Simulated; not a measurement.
# NiO2, a composed functional: a self-consistent calculation at fixed positions

Program: an electronic-structure code (development build), plane waves with its own PAW datasets. The cell is a crystal's, with a point defect. It was generated, and needn't be a real material.

## Input

Lengths are in Å, energies in eV and positions fractional. Keys for the starting density, mixing and convergence are left out.

```yaml
crystal:
  lattice:
    - [3.116907, 0.041694, -0.064032]
    - [-1.522346, 2.477963, 0.045477]
    - [-0.157481, -1.633487, 6.110935]
  atoms:
    - { symbol: Ni, position: [0.552327, 0.037761, 0.503805], spin: 2.0 }
    - { symbol: O, position: [0.141687, 0.245555, 0.355593] }
    - { symbol: O, position: [0.829843, 0.774043, 0.623578] }
kpoints:
  mp_grid: { grid: [7, 7, 3], shift: [0, 0, 0] }
magnetization:
  spin_polarized: true
scf:
  occupations: { method: fermi_dirac }
hamiltonian:
  pseudopotentials: { kind: paw }
  xc: { preset: r2scan0, exx: 0.308 }
basis:
  ecutwfc: 500
```

## Result

- Free energy: -6973.7265 eV per cell, -2324.5755 eV per atom (its zero depends on the PAW datasets)
- Energy extrapolated to zero smearing: -6973.7265 eV per cell
- Valence electrons: 30
- k-points at the start of the run: 74
- Spin: collinear
- Total spin moment of the cell: about 0.0 μB

Electrons near each atom are the smooth valence density's integral over a sphere (radii in Å: Ni 1.38, O 0.95). The spheres may overlap, only waves up to 11 Å⁻¹ are summed, and the values aren't ionic charges. The spin moments are the program's own, from other spheres that don't overlap.

| Atom | Electrons | Spin moment, μB |
|---|---|---|
| Ni 1 | 18.94 | 1.05 |
| O 2 | 5.54 | -0.66 |
| O 3 | 5.77 | -0.41 |

Long-wave Fourier components of the smooth valence density, as its integral over the cell times exp(-iG·r), in electrons:

| h k l | d, Å | Re | Im |
|---|---|---|---|
| 0 0 1 | 6.116 | -23.8 | -0.07 |
| 0 0 2 | 3.058 | 12.4 | -0.81 |
| 1 0 0 | 2.637 | -7.35 | 4.51 |
| 1 -1 0 | 2.599 | -5.48 | 2.15 |
| 1 0 -1 | 2.591 | 13.8 | -3.66 |
| 1 -1 1 | 2.483 | 10.3 | -1.63 |
| 0 1 -1 | 2.471 | -6.65 | 1.86 |
| 0 1 0 | 2.417 | 12.3 | -2.72 |
| 1 -1 -1 | 2.310 | 4.91 | -1.42 |
| 1 0 1 | 2.282 | 3.92 | -5.08 |
| 1 0 -2 | 2.194 | -16.8 | 3.33 |
| 0 1 -2 | 2.183 | 4.36 | -0.85 |
| 1 -1 2 | 2.086 | -14.2 | 0.39 |
| 0 1 1 | 2.076 | -15.4 | 2.69 |

This state isn't known to be the ground state.
